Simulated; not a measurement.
# CsI6Nb, BLYP with spin-orbit coupling: a self-consistent calculation at fixed positions

Program: an electronic-structure code (development build), plane waves with its own PAW datasets. The cell is a known structure type with other elements put in, then strained and with its atoms displaced. It was generated, and needn't be a real material.

## Input

Lengths are in Å, energies in eV and positions fractional. Keys for the starting density, mixing and convergence are left out.

```yaml
crystal:
  lattice:
    - [5.368609, 3.084796, 3.666515]
    - [-5.456174, 3.171094, 3.721073]
    - [0.030954, -6.267075, 3.703129]
  atoms:
    - { symbol: Cs, position: [0.998973, 0.012348, 0.001146] }
    - { symbol: I, position: [0.189256, 0.582887, 0.285204] }
    - { symbol: I, position: [0.274928, 0.175924, 0.592908] }
    - { symbol: I, position: [0.564843, 0.344282, 0.23757] }
    - { symbol: I, position: [0.777119, 0.423156, 0.678907] }
    - { symbol: I, position: [0.678316, 0.793576, 0.401253] }
    - { symbol: I, position: [0.406224, 0.681226, 0.788904] }
    - { symbol: Nb, position: [0.470927, 0.516773, 0.513208], spin: 1, spin_axis: [0.00425, -0.86093, 0.50871] }
kpoints:
  mp_grid: { grid: [3, 3, 3], shift: [0.5, 0.5, 0.0] }
magnetization:
  noncollinear: true
  spin_orbit: true
scf:
  occupations: { method: fermi_dirac }
hamiltonian:
  pseudopotentials: { kind: paw_fr }
  xc: blyp
basis:
  ecutwfc: 420
```

## Result

- Free energy: -55465.5585 eV per cell, -6933.1948 eV per atom (its zero depends on the PAW datasets)
- Energy extrapolated to zero smearing: -55465.5389 eV per cell
- Valence electrons: 124
- k-points at the start of the run: 27
- Spin: spinor wavefunctions, with every site's spin moment under 0.01 μB

Electrons near each atom are the smooth valence density's integral over a sphere (radii in Å: Cs 1.40, I 1.40, Nb 1.40). The spheres may overlap, only waves up to 11 Å⁻¹ are summed, and the values aren't ionic charges.

| Atom | Electrons |
|---|---|
| Cs 1 | 6.65 |
| I 2 | 15.20 |
| I 3 | 15.13 |
| I 4 | 15.30 |
| I 5 | 15.21 |
| I 6 | 15.19 |
| I 7 | 15.31 |
| Nb 8 | 11.77 |

Long-wave Fourier components of the smooth valence density, as its integral over the cell times exp(-iG·r), in electrons:

| h k l | d, Å | Re | Im |
|---|---|---|---|
| 0 1 0 | 7.218 | -35.0 | 3.28 |
| 0 0 1 | 7.176 | -34.7 | -1.16 |
| 1 0 0 | 7.098 | -31.5 | -4.88 |
| 0 1 -1 | 5.458 | 10.1 | -1.82 |
| 1 -1 0 | 5.412 | 18.6 | 2.02 |
| 1 0 -1 | 5.384 | 13.7 | -1.52 |
| 0 1 1 | 4.785 | 16.1 | 4.44 |
| 1 1 0 | 4.771 | 17.7 | -5.42 |
| 1 0 1 | 4.766 | 18.6 | -1.27 |
| 1 -1 1 | 4.332 | -14.0 | 1.27 |
| 1 1 -1 | 4.322 | -19.9 | 2.56 |
| 1 -1 -1 | 4.309 | -16.0 | 2.49 |
| 1 1 1 | 3.697 | 51.0 | 7.81 |
| 0 2 0 | 3.609 | -4.52 | -4.16 |

This state isn't known to be the ground state.
